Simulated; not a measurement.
# Ba2TiBrO2, r2SCAN0: a self-consistent calculation at fixed positions

Program: an electronic-structure code (development build), plane waves with its own PAW datasets. The cell is a known structure type with other elements put in, at an estimated volume. It was generated, and needn't be a real material.

## Input

Lengths are in Å, energies in eV and positions fractional. Keys for the starting density, mixing and convergence are left out.

```yaml
crystal:
  lattice:
    - [4.250356, 0.0, 0.0]
    - [-2.125178, 3.680921, 0.0]
    - [-2.125178, 1.226974, 9.735469]
  atoms:
    - { symbol: Ba, position: [0.7475, 0.2525, 0.2425] }
    - { symbol: Ba, position: [0.2525, 0.7475, 0.7575] }
    - { symbol: Ti, position: [0.5, 0.5, 0.5], spin: 1.0 }
    - { symbol: Br, position: [0.0, 0.0, 0.0] }
    - { symbol: O, position: [0.439, 0.561, 0.317] }
    - { symbol: O, position: [0.561, 0.439, 0.683] }
kpoints:
  mp_grid: { grid: [3, 3, 1], shift: [0, 0, 0] }
magnetization:
  spin_polarized: true
scf:
  occupations: { method: methfessel_paxton, width: 0.0456 }
hamiltonian:
  pseudopotentials: { kind: paw }
  xc: r2scan0
basis:
  ecutwfc: 500
```

## Result

The hybrid ran on the mesh above. Its free energy and density were then corrected to a 5×5×2 mesh, by adding the change that an r2SCAN run showed between the two meshes.

- Free energy: -18370.3893 eV per cell, -3061.7315 eV per atom (its zero depends on the PAW datasets)
- Valence electrons: 51
- k-points at the start of the run: 4
- Spin: collinear
- Total spin moment of the cell: about 1.3 μB

Electrons near each atom are the smooth valence density's integral over a sphere (radii in Å: Ba 1.40, Ti 1.40, Br 1.40, O 0.95). The spheres may overlap, only waves up to 11 Å⁻¹ are summed, and the values aren't ionic charges. The spin moments are the program's own, from other spheres that don't overlap.

| Atom | Electrons | Spin moment, μB |
|---|---|---|
| Ba 1 | 7.40 | 0.01 |
| Ba 2 | 7.40 | 0.01 |
| Ti 3 | 11.70 | 0.62 |
| Br 4 | 6.16 | 0.00 |
| O 5 | 5.82 | -0.02 |
| O 6 | 5.82 | -0.02 |

Long-wave Fourier components of the smooth valence density, as its integral over the cell times exp(-iG·r), in electrons:

| h k l | d, Å | Re | Im |
|---|---|---|---|
| 0 0 1 | 9.736 | -8.89 | 0.00 |
| 0 0 2 | 4.868 | -5.15 | 0.00 |
| 0 1 0 | 3.652 | -13.9 | 0.00 |
| 1 0 0 | 3.652 | -13.9 | 0.00 |
| 1 -1 -1 | 3.652 | -14.0 | 0.00 |
| 0 1 1 | 3.569 | 10.1 | 0.00 |
| 1 0 -1 | 3.569 | 10.1 | 0.00 |
| 1 -1 0 | 3.569 | 10.1 | 0.00 |
| 0 1 -1 | 3.287 | 19.4 | 0.00 |
| 1 0 1 | 3.287 | 19.4 | 0.00 |
| 1 -1 -2 | 3.287 | 19.4 | 0.00 |
| 0 0 3 | 3.245 | 3.61 | 0.00 |
| 0 1 2 | 3.114 | -1.58 | 0.00 |
| 1 0 -2 | 3.114 | -1.58 | 0.00 |

This state isn't known to be the ground state. A hybrid can settle in a wrong state on a partly filled d or f shell, so these values are doubtful.
